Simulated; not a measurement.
# La6Sb2O6, PBE: a self-consistent calculation at fixed positions

Program: an electronic-structure code (development build), plane waves with its own PAW datasets. The cell is strained, with displaced atoms. It was generated, and needn't be a real material.

## Input

Lengths are in Å, energies in eV and positions fractional. Keys for the starting density, mixing and convergence are left out.

```yaml
crystal:
  lattice:
    - [-0.006763, 4.130823, 0.14629]
    - [7.178399, -2.076825, -0.135973]
    - [-0.970716, 1.680727, -10.918283]
  atoms:
    - { symbol: La, position: [0.600138, 0.766729, 0.552182] }
    - { symbol: La, position: [0.352475, 0.197415, 0.453947] }
    - { symbol: La, position: [0.605886, 0.395454, 0.09125] }
    - { symbol: La, position: [0.363034, 0.644994, 0.891237] }
    - { symbol: La, position: [0.171558, 0.086767, 0.794359] }
    - { symbol: La, position: [0.840246, 0.88648, 0.195645] }
    - { symbol: Sb, position: [0.079771, 0.557285, 0.310924] }
    - { symbol: Sb, position: [0.874087, 0.439433, 0.682877] }
    - { symbol: O, position: [0.198281, 0.976888, 0.597677] }
    - { symbol: O, position: [0.816785, 0.043714, 0.419187] }
    - { symbol: O, position: [0.454053, 0.06527, 0.197812] }
    - { symbol: O, position: [0.571313, 0.918627, 0.804341] }
    - { symbol: O, position: [0.129002, 0.289066, 0.001653] }
    - { symbol: O, position: [0.879155, 0.672255, 0.993588] }
kpoints:
  mp_grid: { grid: [5, 3, 2], shift: [0.5, 0.5, 0.5] }
magnetization:
  spin_polarized: false
scf:
  occupations: { method: fermi_dirac }
  lower_state_search: "off"
hamiltonian:
  pseudopotentials: { kind: paw }
  xc: pbe
basis:
  ecutwfc: 420
```

## Result

- Free energy: -53896.9908 eV per cell, -3849.7851 eV per atom (its zero depends on the PAW datasets)
- Energy extrapolated to zero smearing: -53896.9878 eV per cell
- Valence electrons: 132
- k-points at the start of the run: 15
- Spin: not polarised

Electrons near each atom are the smooth valence density's integral over a sphere (radii in Å: La 1.40, Sb 1.40, O 0.95). The spheres may overlap, only waves up to 11 Å⁻¹ are summed, and the values aren't ionic charges.

| Atom | Electrons |
|---|---|
| La 1 | 8.09 |
| La 2 | 8.24 |
| La 3 | 8.30 |
| La 4 | 8.35 |
| La 5 | 8.26 |
| La 6 | 8.18 |
| Sb 7 | 13.20 |
| Sb 8 | 13.21 |
| O 9 | 5.68 |
| O 10 | 5.65 |
| O 11 | 5.57 |
| O 12 | 5.67 |
| O 13 | 5.62 |
| O 14 | 5.69 |

Long-wave Fourier components of the smooth valence density, as its integral over the cell times exp(-iG·r), in electrons:

| h k l | d, Å | Re | Im |
|---|---|---|---|
| 0 0 1 | 10.979 | -2.40 | 1.85 |
| 0 1 0 | 7.153 | -2.22 | 2.15 |
| 0 1 -1 | 6.223 | -9.43 | 0.57 |
| 0 1 1 | 5.787 | -9.35 | 2.90 |
| 0 0 2 | 5.489 | -5.73 | -1.50 |
| 0 1 -2 | 4.532 | 3.37 | -3.71 |
| 0 1 2 | 4.197 | -5.40 | -1.55 |
| 1 0 0 | 3.952 | 8.01 | 0.59 |
| 1 -1 0 | 3.940 | -4.93 | -3.52 |
| 1 -1 1 | 3.877 | 4.88 | 0.12 |
| 1 0 1 | 3.830 | -1.69 | -2.41 |
| 0 0 3 | 3.660 | 3.69 | 0.54 |
| 1 0 -1 | 3.615 | -3.81 | 1.84 |
| 0 2 0 | 3.576 | 17.0 | -3.78 |

This state isn't known to be the ground state.
